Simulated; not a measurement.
# Cl6Ti2Co2, a composed functional: a self-consistent calculation at fixed positions

Program: an electronic-structure code (development build), plane waves with its own PAW datasets. The cell is a known structure type with other elements put in, at an estimated volume. It was generated, and needn't be a real material.

## Input

Lengths are in Å, energies in eV and positions fractional. Keys for the starting density, mixing and convergence are left out.

```yaml
crystal:
  lattice:
    - [3.29199013, 5.70189033, 0.0]
    - [-3.29199013, 5.70189033, 0.0]
    - [0.0, 0.0, 5.48649867]
  atoms:
    - { symbol: Cl, position: [0.159, 0.159, 0.25] }
    - { symbol: Cl, position: [0.841, 0.318, 0.75] }
    - { symbol: Cl, position: [0.682, 0.159, 0.25] }
    - { symbol: Cl, position: [0.841, 0.841, 0.75] }
    - { symbol: Cl, position: [0.159, 0.682, 0.25] }
    - { symbol: Cl, position: [0.318, 0.841, 0.75] }
    - { symbol: Ti, position: [0.3333, 0.3334, 0.75] }
    - { symbol: Ti, position: [0.6666, 0.6667, 0.25] }
    - { symbol: Co, position: [0.0, 0.0, 0.0] }
    - { symbol: Co, position: [0.0, 0.0, 0.5] }
kpoints:
  mp_grid: { grid: [3, 3, 4], shift: [0.0, 0.0, 0.5] }
magnetization:
  spin_polarized: false
scf:
  occupations: { method: fermi_dirac }
  lower_state_search: "off"
hamiltonian:
  pseudopotentials: { kind: paw }
  xc:
    exchange: { pbe: { weight: 1.0, kappa: 0.684, mu: 0.2406 } }
    correlation: pbe
basis:
  ecutwfc: 420
```

## Result

- Free energy: -21766.7564 eV per cell, -2176.6756 eV per atom (its zero depends on the PAW datasets)
- Energy extrapolated to zero smearing: -21766.3409 eV per cell
- Valence electrons: 100
- k-points at the start of the run: 8
- Spin: not polarised

Electrons near each atom are the smooth valence density's integral over a sphere (radii in Å: Cl 1.28, Ti 1.40, Co 1.39). The spheres may overlap, only waves up to 11 Å⁻¹ are summed, and the values aren't ionic charges.

| Atom | Electrons |
|---|---|
| Cl 1 | 6.29 |
| Cl 2 | 6.29 |
| Cl 3 | 6.29 |
| Cl 4 | 6.29 |
| Cl 5 | 6.29 |
| Cl 6 | 6.29 |
| Ti 7 | 10.27 |
| Ti 8 | 10.27 |
| Co 9 | 17.12 |
| Co 10 | 17.12 |

Long-wave Fourier components of the smooth valence density, as its integral over the cell times exp(-iG·r), in electrons:

| h k l | d, Å | Re | Im |
|---|---|---|---|
| 0 1 0 | 5.702 | 28.6 | 0.00 |
| 1 0 0 | 5.702 | 28.6 | 0.00 |
| 1 1 0 | 5.702 | 28.6 | 0.00 |
| 0 1 1 | 3.954 | 7.57 | 0.00 |
| 0 1 -1 | 3.954 | -7.57 | 0.00 |
| 1 0 1 | 3.954 | 7.57 | 0.00 |
| 1 0 -1 | 3.954 | -7.57 | 0.00 |
| 1 1 1 | 3.954 | -7.57 | 0.00 |
| 1 1 -1 | 3.954 | 7.57 | 0.00 |
| 1 -1 0 | 3.292 | 34.0 | 0.01 |
| 1 2 0 | 3.292 | 34.0 | 0.00 |
| 2 1 0 | 3.292 | 34.0 | 0.00 |
| 0 2 0 | 2.851 | 7.95 | 0.00 |
| 2 0 0 | 2.851 | 7.95 | 0.00 |

This state isn't known to be the ground state.
